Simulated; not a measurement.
# Cs2MoBr6Na, HSE06: a self-consistent calculation at fixed positions

Program: an electronic-structure code (development build), plane waves with its own PAW datasets. The cell is a known structure type with other elements put in, at an estimated volume. It was generated, and needn't be a real material.

## Input

Lengths are in Å, energies in eV and positions fractional. Keys for the starting density, mixing and convergence are left out.

```yaml
crystal:
  lattice:
    - [0.0, 5.380735, 5.380735]
    - [5.380735, 0.0, 5.380735]
    - [5.380735, 5.380735, 0.0]
  atoms:
    - { symbol: Cs, position: [0.75, 0.75, 0.75] }
    - { symbol: Cs, position: [0.25, 0.25, 0.25] }
    - { symbol: Mo, position: [0.5, 0.5, 0.5] }
    - { symbol: Br, position: [0.26496, 0.73504, 0.73504] }
    - { symbol: Br, position: [0.73504, 0.26496, 0.73504] }
    - { symbol: Br, position: [0.73504, 0.26496, 0.26496] }
    - { symbol: Br, position: [0.26496, 0.73504, 0.26496] }
    - { symbol: Br, position: [0.73504, 0.73504, 0.26496] }
    - { symbol: Br, position: [0.26496, 0.26496, 0.73504] }
    - { symbol: Na, position: [0.0, 0.0, 0.0] }
kpoints:
  mp_grid: { grid: [2, 2, 2], shift: [0, 0, 0] }
magnetization:
  spin_polarized: false
scf:
  occupations: { method: cold, width: 0.2469 }
hamiltonian:
  pseudopotentials: { kind: paw }
  xc: hse06
basis:
  ecutwfc: 420
```

## Result

The hybrid ran on the mesh above. Its free energy and density were then corrected to a 3×3×3 mesh, by adding the change that a PBE run showed between the two meshes.

- Free energy: -34517.7516 eV per cell, -3451.7752 eV per atom (its zero depends on the PAW datasets)
- Valence electrons: 83
- k-points at the start of the run: 3
- Spin: not polarised

Electrons near each atom are the smooth valence density's integral over a sphere (radii in Å: Cs 1.40, Mo 1.40, Br 1.40, Na 1.40). The spheres may overlap, only waves up to 11 Å⁻¹ are summed, and the values aren't ionic charges.

| Atom | Electrons |
|---|---|
| Cs 1 | 6.69 |
| Cs 2 | 6.69 |
| Mo 3 | 12.55 |
| Br 4 | 6.18 |
| Br 5 | 6.18 |
| Br 6 | 6.18 |
| Br 7 | 6.18 |
| Br 8 | 6.18 |
| Br 9 | 6.18 |
| Na 10 | 8.27 |

Long-wave Fourier components of the smooth valence density, as its integral over the cell times exp(-iG·r), in electrons:

| h k l | d, Å | Re | Im |
|---|---|---|---|
| 0 1 0 | 6.213 | -7.02 | 0.00 |
| 1 0 0 | 6.213 | -7.02 | 0.00 |
| 1 1 1 | 6.213 | -7.02 | 0.00 |
| 0 0 1 | 6.213 | -7.02 | 0.00 |
| 0 1 1 | 5.381 | 17.8 | 0.00 |
| 1 0 1 | 5.381 | 17.8 | 0.00 |
| 1 1 0 | 5.381 | 17.8 | 0.00 |
| 1 -1 0 | 3.805 | 17.3 | 0.00 |
| 1 2 1 | 3.805 | 17.3 | 0.00 |
| 2 1 1 | 3.805 | 17.3 | 0.00 |
| 0 1 -1 | 3.805 | 17.3 | 0.00 |
| 1 0 -1 | 3.805 | 17.3 | 0.00 |
| 1 1 2 | 3.805 | 17.3 | 0.00 |
| 0 2 1 | 3.245 | -0.80 | 0.00 |

This state isn't known to be the ground state.
